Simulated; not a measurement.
# Cu6Na2O4, a composed functional: a self-consistent calculation at fixed positions

Program: an electronic-structure code (development build), plane waves with its own PAW datasets. The cell is a known structure type with other elements put in, at an estimated volume. It was generated, and needn't be a real material.

## Input

Lengths are in Å, energies in eV and positions fractional. Keys for the starting density, mixing and convergence are left out.

```yaml
crystal:
  lattice:
    - [0.0, 0.0, 5.48907196]
    - [5.6609496, 0.0, 0.0]
    - [2.8304753, 4.79742336, -2.74453548]
  atoms:
    - { symbol: Cu, position: [0.0, 0.0, 0.0] }
    - { symbol: Cu, position: [0.5, 0.0, 0.0] }
    - { symbol: Cu, position: [0.5, 0.0, 0.5] }
    - { symbol: Cu, position: [0.0, 0.0, 0.5] }
    - { symbol: Cu, position: [0.0, 0.5, 0.5] }
    - { symbol: Cu, position: [0.5, 0.5, 0.5] }
    - { symbol: Na, position: [0.25, 0.5, 0.0] }
    - { symbol: Na, position: [0.75, 0.5, 0.0] }
    - { symbol: O, position: [0.1103, 0.1786, 0.2206] }
    - { symbol: O, position: [0.8897, 0.8214, 0.7794] }
    - { symbol: O, position: [0.3897, 0.3992, 0.7794] }
    - { symbol: O, position: [0.6103, 0.6008, 0.2206] }
kpoints:
  mp_grid: { grid: [4, 4, 4], shift: [0.0, 0.0, 0.5] }
magnetization:
  spin_polarized: false
scf:
  occupations: { method: fermi_dirac, width: 0.0761 }
  lower_state_search: "off"
hamiltonian:
  pseudopotentials: { kind: paw }
  xc:
    exchange: { pbe: { weight: 1.0, kappa: 0.729, mu: 0.2505 } }
    correlation: lda
basis:
  ecutwfc: 420
```

## Result

- Free energy: -45320.9869 eV per cell, -3776.7489 eV per atom (its zero depends on the PAW datasets)
- Energy extrapolated to zero smearing: -45320.9868 eV per cell
- Valence electrons: 156
- k-points at the start of the run: 17
- Spin: not polarised

Electrons near each atom are the smooth valence density's integral over a sphere (radii in Å: Cu 1.40, Na 1.40, O 0.95). The spheres may overlap, only waves up to 11 Å⁻¹ are summed, and the values aren't ionic charges.

| Atom | Electrons |
|---|---|
| Cu 1 | 18.71 |
| Cu 2 | 18.71 |
| Cu 3 | 18.76 |
| Cu 4 | 18.76 |
| Cu 5 | 18.76 |
| Cu 6 | 18.76 |
| Na 7 | 8.93 |
| Na 8 | 8.93 |
| O 9 | 5.72 |
| O 10 | 5.72 |
| O 11 | 5.72 |
| O 12 | 5.72 |

Long-wave Fourier components of the smooth valence density, as its integral over the cell times exp(-iG·r), in electrons:

| h k l | d, Å | Re | Im |
|---|---|---|---|
| 0 1 1 | 4.876 | 14.2 | 0.00 |
| 0 1 0 | 4.876 | 14.2 | 0.00 |
| 0 0 1 | 4.797 | -14.2 | 0.00 |
| 1 1 1 | 3.045 | -17.3 | 0.00 |
| 1 1 -1 | 3.045 | 17.3 | 0.00 |
| 1 -1 0 | 3.045 | 17.3 | 0.00 |
| 1 -1 -2 | 3.045 | -17.3 | 0.00 |
| 0 2 1 | 2.830 | -30.3 | 0.00 |
| 0 1 2 | 2.785 | 17.2 | 0.00 |
| 0 1 -1 | 2.785 | 17.2 | 0.00 |
| 2 0 -1 | 2.744 | -24.0 | 0.00 |
| 0 2 2 | 2.438 | 88.2 | 0.00 |
| 0 2 0 | 2.438 | 88.2 | 0.00 |
| 1 2 1 | 2.433 | 4.69 | 0.00 |

This state isn't known to be the ground state.
